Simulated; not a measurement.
# In2Rb4Au7, r2SCAN: a self-consistent calculation at fixed positions

Program: an electronic-structure code (development build), plane waves with its own PAW datasets. The cell is a known structure type with other elements put in, then strained and with its atoms displaced. It was generated, and needn't be a real material.

## Input

Lengths are in Å, energies in eV and positions fractional. Keys for the starting density, mixing and convergence are left out.

```yaml
crystal:
  lattice:
    - [6.88618, -0.041917, -0.001503]
    - [-3.479391, 5.851869, -0.04058]
    - [-3.457333, 1.89655, 9.739901]
  atoms:
    - { symbol: In, position: [0.430938, 0.536494, 0.347123] }
    - { symbol: In, position: [0.542257, 0.485261, 0.632503] }
    - { symbol: Rb, position: [0.804378, 0.174179, 0.429436] }
    - { symbol: Rb, position: [0.169305, 0.784553, 0.58204] }
    - { symbol: Au, position: [0.004709, 0.998007, 0.998882] }
    - { symbol: Au, position: [0.773112, 0.205085, 0.790052] }
    - { symbol: Au, position: [0.779006, 0.800669, 0.773087] }
    - { symbol: Au, position: [0.190759, 0.204771, 0.779412] }
    - { symbol: Au, position: [0.177538, 0.808241, 0.197995] }
    - { symbol: Au, position: [0.782645, 0.789768, 0.213054] }
    - { symbol: Au, position: [0.221036, 0.2021, 0.214731] }
    - { symbol: Rb, position: [0.667513, 0.304875, 0.050084] }
    - { symbol: Rb, position: [0.328155, 0.712337, 0.941391] }
kpoints:
  mp_grid: { grid: [3, 3, 2], shift: [0.5, 0.0, 0.0] }
magnetization:
  spin_polarized: false
scf:
  occupations: { method: fermi_dirac }
  lower_state_search: "off"
hamiltonian:
  pseudopotentials: { kind: paw }
  xc: r2scan
basis:
  ecutwfc: 500
```

## Result

- Free energy: -116483.5919 eV per cell, -8960.2763 eV per atom (its zero depends on the PAW datasets)
- Energy extrapolated to zero smearing: -116483.5457 eV per cell
- Valence electrons: 195
- k-points at the start of the run: 10
- Spin: not polarised

Electrons near each atom are the smooth valence density's integral over a sphere (radii in Å: In 1.40, Rb 1.40, Au 1.40). The spheres may overlap, only waves up to 11 Å⁻¹ are summed, and the values aren't ionic charges.

| Atom | Electrons |
|---|---|
| In 1 | 11.56 |
| In 2 | 11.57 |
| Rb 3 | 7.45 |
| Rb 4 | 7.45 |
| Au 5 | 18.17 |
| Au 6 | 17.84 |
| Au 7 | 17.96 |
| Au 8 | 17.89 |
| Au 9 | 18.06 |
| Au 10 | 17.90 |
| Au 11 | 17.99 |
| Rb 12 | 7.46 |
| Rb 13 | 7.47 |

Long-wave Fourier components of the smooth valence density, as its integral over the cell times exp(-iG·r), in electrons:

| h k l | d, Å | Re | Im |
|---|---|---|---|
| 0 0 1 | 9.752 | 28.2 | 0.91 |
| 1 -1 -1 | 5.834 | 23.1 | -1.16 |
| 1 0 0 | 5.773 | 19.9 | 0.47 |
| 0 1 0 | 5.733 | 24.8 | 2.10 |
| 1 -1 0 | 5.534 | 54.9 | -0.73 |
| 1 0 -1 | 5.484 | 50.5 | -0.49 |
| 0 1 1 | 5.390 | 50.8 | -0.11 |
| 0 0 2 | 4.876 | -56.1 | -5.94 |
| 1 -1 -2 | 4.606 | -2.59 | 4.36 |
| 0 1 -1 | 4.591 | 5.27 | -0.28 |
| 1 0 1 | 4.574 | -3.04 | -2.14 |
| 1 -1 1 | 4.190 | -3.28 | -7.92 |
| 1 0 -2 | 4.170 | 7.11 | 1.16 |
| 0 1 2 | 4.101 | 10.7 | 0.40 |

This state isn't known to be the ground state.
